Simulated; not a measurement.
# PtCu3, PBEsol: a self-consistent calculation at fixed positions

Program: an electronic-structure code (development build), plane waves with its own PAW datasets. The cell is strained, with displaced atoms. It was generated, and needn't be a real material.

## Input

Lengths are in Å, energies in eV and positions fractional. Keys for the starting density, mixing and convergence are left out.

```yaml
crystal:
  lattice:
    - [3.717519, -0.046639, -0.133247]
    - [-0.046639, 3.823575, -0.139866]
    - [-0.133247, -0.139866, 3.705398]
  atoms:
    - { symbol: Pt, position: [0.00253, 0.996157, 0.987429] }
    - { symbol: Cu, position: [0.002092, 0.500589, 0.487491] }
    - { symbol: Cu, position: [0.494372, 0.962642, 0.48884] }
    - { symbol: Cu, position: [0.515311, 0.537152, 0.031712] }
kpoints:
  mp_grid: { grid: [5, 5, 5], shift: [0.5, 0.0, 0.5] }
magnetization:
  spin_polarized: false
scf:
  occupations: { method: fermi_dirac }
  lower_state_search: "off"
hamiltonian:
  pseudopotentials: { kind: paw }
  xc: pbesol
basis:
  ecutwfc: 420
```

## Result

- Free energy: -32150.1466 eV per cell, -8037.5366 eV per atom (its zero depends on the PAW datasets)
- Energy extrapolated to zero smearing: -32150.1207 eV per cell
- Valence electrons: 75
- k-points at the start of the run: 63
- Spin: not polarised

Electrons near each atom are the smooth valence density's integral over a sphere (radii in Å: Pt 1.40, Cu 1.40). The spheres may overlap, only waves up to 11 Å⁻¹ are summed, and the values aren't ionic charges.

| Atom | Electrons |
|---|---|
| Pt 1 | 17.11 |
| Cu 2 | 18.76 |
| Cu 3 | 18.80 |
| Cu 4 | 18.78 |

Long-wave Fourier components of the smooth valence density, as its integral over the cell times exp(-iG·r), in electrons:

| h k l | d, Å | Re | Im |
|---|---|---|---|
| 0 1 0 | 3.814 | -2.91 | 7.80 |
| 1 0 0 | 3.709 | -2.92 | 0.55 |
| 0 0 1 | 3.690 | -3.28 | -4.48 |
| 0 1 -1 | 2.759 | -3.88 | -3.51 |
| 1 0 -1 | 2.717 | -3.99 | -1.58 |
| 1 -1 0 | 2.698 | -3.96 | 4.37 |
| 1 1 0 | 2.622 | -4.44 | -7.74 |
| 0 1 1 | 2.557 | -2.50 | 3.55 |
| 1 0 1 | 2.525 | -3.81 | 4.99 |
| 1 1 -1 | 2.250 | 44.3 | -0.86 |
| 1 -1 1 | 2.179 | 43.4 | -1.19 |
| 1 -1 -1 | 2.178 | 42.3 | -1.16 |
| 1 1 1 | 2.040 | 38.8 | -0.69 |
| 0 2 0 | 1.907 | 36.2 | 0.23 |

This state isn't known to be the ground state.
